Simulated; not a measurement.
# Si4Hf4Pt4, a composed functional: a self-consistent calculation at fixed positions

Program: an electronic-structure code (development build), plane waves with its own PAW datasets. The cell is disordered. It was generated, and needn't be a real material.

## Input

Lengths are in Å, energies in eV and positions fractional. Keys for the starting density, mixing and convergence are left out.

```yaml
crystal:
  lattice:
    - [5.869406, 0.621868, -1.097112]
    - [-0.502338, 5.688498, 0.218243]
    - [-0.035267, 0.154766, 5.696913]
  atoms:
    - { symbol: Si, position: [0.005749, 0.537142, 0.625146] }
    - { symbol: Si, position: [0.656952, 0.18133, 0.770894] }
    - { symbol: Si, position: [0.921224, 0.916062, 0.885346] }
    - { symbol: Si, position: [0.134924, 0.354495, 0.354617] }
    - { symbol: Hf, position: [0.532918, 0.803896, 0.998534] }
    - { symbol: Hf, position: [0.658412, 0.807493, 0.512681] }
    - { symbol: Hf, position: [0.173055, 0.790778, 0.27933] }
    - { symbol: Hf, position: [0.560898, 0.285108, 0.301664] }
    - { symbol: Pt, position: [0.393809, 0.485926, 0.67853] }
    - { symbol: Pt, position: [0.887427, 0.519827, 0.989878] }
    - { symbol: Pt, position: [0.173796, 0.20872, 0.996982] }
    - { symbol: Pt, position: [0.286005, 0.066818, 0.639844] }
kpoints:
  mp_grid: { grid: [3, 3, 3], shift: [0.0, 0.0, 0.0] }
magnetization:
  spin_polarized: false
scf:
  occupations: { method: fermi_dirac }
  lower_state_search: "off"
hamiltonian:
  pseudopotentials: { kind: paw }
  xc: { exchange: r2scan, correlation: pbe }
basis:
  ecutwfc: 500
```

## Result

- Free energy: -115618.8862 eV per cell, -9634.9072 eV per atom (its zero depends on the PAW datasets)
- Energy extrapolated to zero smearing: -115618.7719 eV per cell
- Valence electrons: 192
- k-points at the start of the run: 14
- Spin: not polarised

Electrons near each atom are the smooth valence density's integral over a sphere (radii in Å: Si 1.40, Hf 1.40, Pt 1.40). The spheres may overlap, only waves up to 11 Å⁻¹ are summed, and the values aren't ionic charges.

| Atom | Electrons |
|---|---|
| Si 1 | 4.19 |
| Si 2 | 4.30 |
| Si 3 | 4.37 |
| Si 4 | 4.61 |
| Hf 5 | 24.32 |
| Hf 6 | 24.36 |
| Hf 7 | 24.31 |
| Hf 8 | 24.03 |
| Pt 9 | 17.70 |
| Pt 10 | 17.61 |
| Pt 11 | 17.66 |
| Pt 12 | 17.69 |

Long-wave Fourier components of the smooth valence density, as the integral over the cell of the density times exp(-iG·r), in electrons:

| h k l | d, Å | Re | Im |
|---|---|---|---|
| 1 0 0 | 5.897 | -36.7 | -14.8 |
| 0 1 0 | 5.701 | 3.05 | 19.4 |
| 0 0 1 | 5.587 | 1.60 | -10.5 |
| 1 0 -1 | 4.497 | 16.5 | 2.28 |
| 1 1 0 | 4.146 | -21.0 | -14.7 |
| 0 1 1 | 4.135 | -4.43 | -5.30 |
| 1 -1 0 | 4.053 | 7.43 | -8.76 |
| 0 1 -1 | 3.860 | -12.0 | -1.15 |
| 1 0 1 | 3.723 | 18.3 | -4.39 |
| 1 -1 -1 | 3.598 | 16.1 | -17.4 |
| 1 1 -1 | 3.467 | -31.3 | -2.61 |
| 1 1 1 | 3.207 | 3.58 | -53.8 |
| 1 -1 1 | 3.034 | -34.5 | 33.5 |
| 2 0 0 | 2.949 | 0.98 | -32.9 |

This state isn't known to be the ground state.
